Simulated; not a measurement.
# S2, PBE: a self-consistent calculation at fixed positions

Program: an electronic-structure code (development build), plane waves with its own PAW datasets. The system is an isolated atom, molecule or cluster in a periodic box.

## Input

Lengths are in Å, energies in eV and positions fractional. Keys for the starting density, mixing and convergence are left out.

```yaml
crystal:
  lattice:
    - [11.762137, 0.0, 0.0]
    - [0.0, 11.230297, 0.0]
    - [0.0, 0.0, 9.886589]
  atoms:
    - { symbol: S, position: [0.575366661, 0.44588616, 0.505128246], spin: 1.0 }
    - { symbol: S, position: [0.424633339, 0.55411384, 0.494871754], spin: 1.0 }
kpoints:
  mp_grid: { grid: [1, 1, 1], shift: [0.0, 0.0, 0.0] }
magnetization:
  spin_polarized: true
scf:
  occupations: { method: fermi_dirac }
hamiltonian:
  pseudopotentials: { kind: paw }
  xc: pbe
basis:
  ecutwfc: 420
```

## Result

- Free energy: -1802.4122 eV per cell, -901.2061 eV per atom (its zero depends on the PAW datasets)
- Energy extrapolated to zero smearing: -1802.4094 eV per cell
- Valence electrons: 12
- k-points at the start of the run: 1
- Spin: collinear
- Total spin moment of the cell: about 2.0 μB

Electrons near each atom are the smooth valence density's integral over a sphere (radii in Å: S 1.32). The spheres may overlap, only waves up to 11 Å⁻¹ are summed, and the values aren't ionic charges. The spin moments are the program's own, from other spheres that don't overlap.

| Atom | Electrons | Spin moment, μB |
|---|---|---|
| S 1 | 4.99 | 0.52 |
| S 2 | 4.99 | 0.52 |

Long-wave Fourier components of the smooth valence density, as its integral over the cell times exp(-iG·r), in electrons:

| h k l | d, Å | Re | Im |
|---|---|---|---|
| 1 0 0 | 11.762 | -10.1 | 0.00 |
| 0 1 0 | 11.230 | -10.6 | 0.00 |
| 0 0 1 | 9.887 | -11.0 | 0.00 |
| 1 1 0 | 8.123 | 10.5 | 0.00 |
| 1 -1 0 | 8.123 | 7.38 | 0.00 |
| 1 0 1 | 7.568 | 9.13 | 0.00 |
| 1 0 -1 | 7.568 | 9.42 | 0.00 |
| 0 1 1 | 7.421 | 9.86 | 0.00 |
| 0 1 -1 | 7.421 | 9.64 | 0.00 |
| 1 1 1 | 6.276 | -9.60 | 0.00 |
| 1 1 -1 | 6.276 | -9.68 | 0.00 |
| 1 -1 1 | 6.276 | -6.56 | 0.00 |
| 1 -1 -1 | 6.276 | -7.01 | 0.00 |
| 2 0 0 | 5.881 | 5.65 | 0.00 |

This state isn't known to be the ground state.
